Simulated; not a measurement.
# MnInNi2, r2SCANh: a self-consistent calculation at fixed positions

Program: an electronic-structure code (development build), plane waves with its own PAW datasets. The cell is strained, with displaced atoms. It was generated, and needn't be a real material.

## Input

Lengths are in Å, energies in eV and positions fractional. Keys for the starting density, mixing and convergence are left out.

```yaml
crystal:
  lattice:
    - [0.041287, 3.089694, 3.091689]
    - [3.013067, 0.122827, 3.01015]
    - [3.043905, 3.038992, 0.091989]
  atoms:
    - { symbol: Mn, position: [0.480018, 0.519697, 0.507809] }
    - { symbol: In, position: [0.011427, 0.991769, 0.989233] }
    - { symbol: Ni, position: [0.258204, 0.243977, 0.254318] }
    - { symbol: Ni, position: [0.750416, 0.735368, 0.754111] }
kpoints:
  mp_grid: { grid: [3, 3, 3], shift: [0, 0, 0] }
magnetization:
  spin_polarized: false
scf:
  occupations: { method: gaussian, width: 0.1577 }
hamiltonian:
  pseudopotentials: { kind: paw }
  xc: r2scanh
basis:
  ecutwfc: 500
```

## Result

The hybrid ran on the mesh above. Its free energy and density were then corrected to a 5×5×5 mesh, by adding the change that an r2SCAN run showed between the two meshes.

- Free energy: -21200.2957 eV per cell, -5300.0739 eV per atom (its zero depends on the PAW datasets)
- Valence electrons: 64
- k-points at the start of the run: 14
- Spin: not polarised

Electrons near each atom are the smooth valence density's integral over a sphere (radii in Å: Mn 1.40, In 1.40, Ni 1.38). The spheres may overlap, only waves up to 11 Å⁻¹ are summed, and the values aren't ionic charges.

| Atom | Electrons |
|---|---|
| Mn 1 | 14.48 |
| In 2 | 11.85 |
| Ni 3 | 17.84 |
| Ni 4 | 17.82 |

Long-wave Fourier components of the smooth valence density, as its integral over the cell times exp(-iG·r), in electrons:

| h k l | d, Å | Re | Im |
|---|---|---|---|
| 1 1 1 | 3.568 | -1.20 | 0.97 |
| 1 0 0 | 3.504 | -3.41 | -2.03 |
| 0 0 1 | 3.425 | -2.79 | 1.13 |
| 0 1 0 | 3.379 | -3.49 | 1.77 |
| 0 1 1 | 3.007 | -9.63 | -1.95 |
| 1 1 0 | 3.001 | -9.35 | -1.18 |
| 1 0 1 | 2.998 | -9.39 | 2.25 |
| 2 1 1 | 2.185 | 36.0 | 0.16 |
| 1 1 2 | 2.149 | 35.4 | -0.50 |
| 1 2 1 | 2.127 | 34.9 | 0.84 |
| 1 0 -1 | 2.122 | 34.9 | 0.65 |
| 1 -1 0 | 2.099 | 34.3 | -0.71 |
| 0 1 -1 | 2.063 | 34.1 | 1.31 |
| 2 1 2 | 1.851 | -4.16 | 0.05 |

This state isn't known to be the ground state.
